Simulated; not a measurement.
# Ca2C2O6, PBE: a self-consistent calculation at fixed positions

Program: an electronic-structure code (development build), plane waves with its own PAW datasets. The cell is strained, with displaced atoms. It was generated, and needn't be a real material.

## Input

Lengths are in Å, energies in eV and positions fractional. Keys for the starting density, mixing and convergence are left out.

```yaml
crystal:
  lattice:
    - [2.475601, 4.304513, 0.012832]
    - [-2.495357, 4.31592, 0.000868]
    - [0.02041, -2.864338, 5.747617]
  atoms:
    - { symbol: Ca, position: [0.984014, 0.982113, 0.992358] }
    - { symbol: Ca, position: [0.501659, 0.488004, 0.483626] }
    - { symbol: C, position: [0.247142, 0.271884, 0.738259] }
    - { symbol: C, position: [0.764673, 0.747076, 0.269681] }
    - { symbol: O, position: [0.507818, 0.974016, 0.750893] }
    - { symbol: O, position: [0.224312, 0.534555, 0.76533] }
    - { symbol: O, position: [0.008497, 0.22897, 0.767708] }
    - { symbol: O, position: [0.483085, 0.029838, 0.253457] }
    - { symbol: O, position: [0.740851, 0.479542, 0.243566] }
    - { symbol: O, position: [0.028511, 0.761651, 0.254712] }
kpoints:
  mp_grid: { grid: [4, 4, 3], shift: [0.5, 0.0, 0.5] }
magnetization:
  spin_polarized: false
scf:
  occupations: { method: fermi_dirac }
  lower_state_search: "off"
hamiltonian:
  pseudopotentials: { kind: paw }
  xc: pbe
basis:
  ecutwfc: 420
```

## Result

- Free energy: -7545.8495 eV per cell, -754.5850 eV per atom (its zero depends on the PAW datasets)
- Energy extrapolated to zero smearing: -7545.8495 eV per cell
- Valence electrons: 64
- k-points at the start of the run: 24
- Spin: not polarised

Electrons near each atom are the smooth valence density's integral over a sphere (radii in Å: Ca 1.40, C 1.06, O 0.95). The spheres may overlap, only waves up to 11 Å⁻¹ are summed, and the values aren't ionic charges.

| Atom | Electrons |
|---|---|
| Ca 1 | 8.68 |
| Ca 2 | 8.60 |
| C 3 | 5.57 |
| C 4 | 5.00 |
| O 5 | 5.82 |
| O 6 | 6.09 |
| O 7 | 5.83 |
| O 8 | 5.81 |
| O 9 | 5.89 |
| O 10 | 5.84 |

Long-wave Fourier components of the smooth valence density, as the integral over the cell of the density times exp(-iG·r), in electrons:

| h k l | d, Å | Re | Im |
|---|---|---|---|
| 0 0 1 | 5.752 | 0.57 | -0.43 |
| 0 1 0 | 4.183 | 0.79 | 0.61 |
| 1 1 -1 | 4.179 | -0.35 | 2.50 |
| 1 0 0 | 4.176 | 0.75 | -0.66 |
| 0 1 -1 | 3.863 | 1.25 | -0.66 |
| 1 1 0 | 3.861 | 1.11 | 2.03 |
| 1 0 -1 | 3.838 | 0.45 | -1.77 |
| 1 0 1 | 3.054 | 23.5 | 1.91 |
| 0 1 1 | 3.047 | 20.4 | 1.42 |
| 1 1 -2 | 3.044 | 22.2 | -0.02 |
| 0 0 2 | 2.876 | -19.1 | 3.80 |
| 0 1 -2 | 2.699 | -0.41 | 0.50 |
| 1 1 1 | 2.698 | 1.00 | -1.17 |
| 1 0 -2 | 2.683 | -0.92 | 1.16 |

This state isn't known to be the ground state.
